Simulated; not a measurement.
# F6Ga2W, PBE: a self-consistent calculation at fixed positions

Program: an electronic-structure code (development build), plane waves with its own PAW datasets. The cell is a crystal's, with a point defect. It was generated, and needn't be a real material.

## Input

Lengths are in Å, energies in eV and positions fractional. Keys for the starting density, mixing and convergence are left out.

```yaml
crystal:
  lattice:
    - [1.439268, -4.516091, -0.05631]
    - [-0.097052, 2.407383, -3.999513]
    - [5.826202, 4.356764, 0.145313]
  atoms:
    - { symbol: F, position: [0.848261, 0.77759, 0.747221] }
    - { symbol: F, position: [0.26095, 0.344151, 0.749964] }
    - { symbol: F, position: [0.689277, 0.164409, 0.759326] }
    - { symbol: F, position: [0.175998, 0.289722, 0.239345] }
    - { symbol: F, position: [0.744154, 0.664205, 0.255602] }
    - { symbol: F, position: [0.320423, 0.805546, 0.261617] }
    - { symbol: Ga, position: [0.014863, 0.002264, 0.021932] }
    - { symbol: Ga, position: [0.497902, 0.465954, 0.493757] }
    - { symbol: W, position: [0.20396, 0.842374, 0.526475] }
kpoints:
  mp_grid: { grid: [5, 5, 3], shift: [0.0, 0.0, 0.0] }
magnetization:
  spin_polarized: false
scf:
  occupations: { method: fermi_dirac }
  lower_state_search: "off"
hamiltonian:
  pseudopotentials: { kind: paw }
  xc: pbe
basis:
  ecutwfc: 420
```

## Result

- Free energy: -22794.7346 eV per cell, -2532.7483 eV per atom (its zero depends on the PAW datasets)
- Energy extrapolated to zero smearing: -22794.6503 eV per cell
- Valence electrons: 82
- k-points at the start of the run: 38
- Spin: not polarised

Electrons near each atom are the smooth valence density's integral over a sphere (radii in Å: F 0.96, Ga 1.40, W 1.40). The spheres may overlap, only waves up to 11 Å⁻¹ are summed, and the values aren't ionic charges.

| Atom | Electrons |
|---|---|
| F 1 | 6.62 |
| F 2 | 6.61 |
| F 3 | 6.64 |
| F 4 | 6.69 |
| F 5 | 6.66 |
| F 6 | 6.67 |
| Ga 7 | 11.63 |
| Ga 8 | 12.13 |
| W 9 | 11.88 |

Long-wave Fourier components of the smooth valence density, as its integral over the cell times exp(-iG·r), in electrons:

| h k l | d, Å | Re | Im |
|---|---|---|---|
| 0 0 1 | 6.808 | -12.0 | 0.05 |
| 0 1 0 | 4.037 | 3.44 | 6.05 |
| 1 0 0 | 4.028 | 3.22 | -10.2 |
| 1 -1 -1 | 3.959 | 4.72 | 10.4 |
| 1 0 -1 | 3.881 | 25.7 | 7.48 |
| 1 -1 0 | 3.801 | 22.6 | -6.71 |
| 0 1 1 | 3.707 | 22.5 | -3.54 |
| 0 0 2 | 3.404 | -7.97 | -3.62 |
| 0 1 -1 | 3.277 | 6.57 | -8.71 |
| 1 0 1 | 3.162 | 8.81 | 6.96 |
| 1 -1 -2 | 3.138 | 6.67 | -8.72 |
| 1 0 -2 | 2.958 | 3.95 | -2.47 |
| 1 -1 1 | 2.914 | 5.48 | 5.38 |
| 0 1 2 | 2.803 | 5.83 | -0.90 |

This state isn't known to be the ground state.
